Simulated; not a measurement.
# NSm, a composed functional: a self-consistent calculation at fixed positions

Program: an electronic-structure code (development build), plane waves with its own PAW datasets. The cell is a known structure type with other elements put in, at an estimated volume. It was generated, and needn't be a real material.

## Input

Lengths are in Å, energies in eV and positions fractional. Keys for the starting density, mixing and convergence are left out.

```yaml
crystal:
  lattice:
    - [0.0, 2.76902, 2.76902]
    - [2.76902, 0.0, 2.76902]
    - [2.76902, 2.76902, 0.0]
  atoms:
    - { symbol: "N", position: [0.5, 0.5, 0.5] }
    - { symbol: Sm, position: [0.0, 0.0, 0.0] }
kpoints:
  mp_grid: { grid: [3, 3, 3], shift: [0, 0, 0] }
magnetization:
  spin_polarized: false
scf:
  occupations: { method: fermi_dirac, width: 0.1167 }
hamiltonian:
  pseudopotentials: { kind: paw }
  xc:
    exchange: pbe
    correlation: pbe
    exx: [{ coeff: 0.352, omega: 0.823 }, { coeff: 0.067 }]
basis:
  ecutwfc: 420
```

## Result

The hybrid ran on the mesh above. Its free energy and density were then corrected to a 6×6×6 mesh, by adding the change that a PBE run showed between the two meshes.

- Free energy: -8626.0552 eV per cell, -4313.0276 eV per atom (its zero depends on the PAW datasets)
- Valence electrons: 21
- Spin: not polarised

Electrons near each atom are the smooth valence density's integral over a sphere (radii in Å: N 1.02, Sm 1.40). The spheres may overlap, only waves up to 11 Å⁻¹ are summed, and the values aren't ionic charges.

| Atom | Electrons |
|---|---|
| N 1 | 4.56 |
| Sm 2 | 13.50 |

Long-wave Fourier components of the smooth valence density, as its integral over the cell times exp(-iG·r), in electrons:

| h k l | d, Å | Re | Im |
|---|---|---|---|
| 0 0 1 | 3.197 | 5.47 | 0.00 |
| 0 1 0 | 3.197 | 5.49 | 0.00 |
| 1 0 0 | 3.197 | 5.47 | 0.00 |
| 1 1 1 | 3.197 | 5.49 | 0.00 |
| 0 1 1 | 2.769 | 11.2 | 0.00 |
| 1 0 1 | 2.769 | 11.2 | 0.00 |
| 1 1 0 | 2.769 | 11.2 | 0.00 |
| 0 1 -1 | 1.958 | 6.74 | 0.00 |
| 1 0 -1 | 1.958 | 6.81 | 0.00 |
| 1 1 2 | 1.958 | 6.74 | 0.00 |
| 1 -1 0 | 1.958 | 6.74 | 0.00 |
| 1 2 1 | 1.958 | 6.76 | 0.00 |
| 2 1 1 | 1.958 | 6.74 | 0.00 |
| 0 1 2 | 1.670 | 2.26 | 0.00 |

A later search on this cell and these settings reached a lower state, so the state above isn't the ground state.
